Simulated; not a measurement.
# Sc2Fe4, r2SCAN: a self-consistent calculation at fixed positions

Program: an electronic-structure code (development build), plane waves with its own PAW datasets. The cell is a slab in vacuum. It was generated, and needn't be a real material.

## Input

Lengths are in Å, energies in eV and positions fractional. Keys for the starting density, mixing and convergence are left out.

```yaml
crystal:
  lattice:
    - [4.780601, 0.0, 0.0]
    - [0.00343, -4.793115, 0.0]
    - [0.0, 0.0, 19.47004597]
  atoms:
    - { symbol: Sc, position: [0.315195, 0.690889, 0.50863691] }
    - { symbol: Sc, position: [0.343138, 0.214126, 0.43656805] }
    - { symbol: Fe, position: [0.062724, 0.203746, 0.56343195] }
    - { symbol: Fe, position: [0.809328, 0.954067, 0.48900632] }
    - { symbol: Fe, position: [0.840794, 0.427027, 0.48221445] }
    - { symbol: Fe, position: [0.591809, 0.157684, 0.56131205] }
kpoints:
  mp_grid: { grid: [4, 4, 1], shift: [0.0, 0.0, 0.0] }
magnetization:
  spin_polarized: false
scf:
  occupations: { method: fermi_dirac }
  lower_state_search: "off"
hamiltonian:
  pseudopotentials: { kind: paw }
  xc: r2scan
efield:
  axis: 3
  dipole_correction: true
  amplitude: -0.011
basis:
  ecutwfc: 500
```

## Result

- Free energy: -22214.7906 eV per cell, -3702.4651 eV per atom (its zero depends on the PAW datasets)
- Energy extrapolated to zero smearing: -22214.5986 eV per cell
- Valence electrons: 86
- k-points at the start of the run: 10
- Spin: not polarised

Electrons near each atom are the smooth valence density's integral over a sphere (radii in Å: Sc 1.40, Fe 1.40). The spheres may overlap, only waves up to 11 Å⁻¹ are summed, and the values aren't ionic charges.

| Atom | Electrons |
|---|---|
| Sc 1 | 9.65 |
| Sc 2 | 9.58 |
| Fe 3 | 15.93 |
| Fe 4 | 16.31 |
| Fe 5 | 16.03 |
| Fe 6 | 16.14 |

Long-wave Fourier components of the smooth valence density, as the integral over the cell of the density times exp(-iG·r), in electrons:

| h k l | d, Å | Re | Im |
|---|---|---|---|
| 0 0 1 | 19.470 | -81.6 | 5.67 |
| 0 0 2 | 9.735 | 69.7 | -9.99 |
| 0 0 3 | 6.490 | -52.9 | 12.0 |
| 0 0 4 | 4.867 | 34.6 | -11.2 |
| 0 1 0 | 4.793 | 11.2 | -27.2 |
| 1 0 0 | 4.781 | 5.83 | 12.3 |
| 0 1 1 | 4.654 | -4.66 | 28.5 |
| 0 1 -1 | 4.654 | -15.6 | 20.6 |
| 1 0 1 | 4.643 | -6.71 | -11.5 |
| 1 0 -1 | 4.643 | -5.14 | -13.4 |
| 0 1 2 | 4.300 | -2.50 | -24.4 |
| 0 1 -2 | 4.300 | 17.2 | -10.0 |
| 1 0 2 | 4.291 | 7.26 | 11.5 |
| 1 0 -2 | 4.291 | 5.12 | 14.5 |

This state isn't known to be the ground state. Spin polarisation was switched off, and a magnetic state may lie much lower.
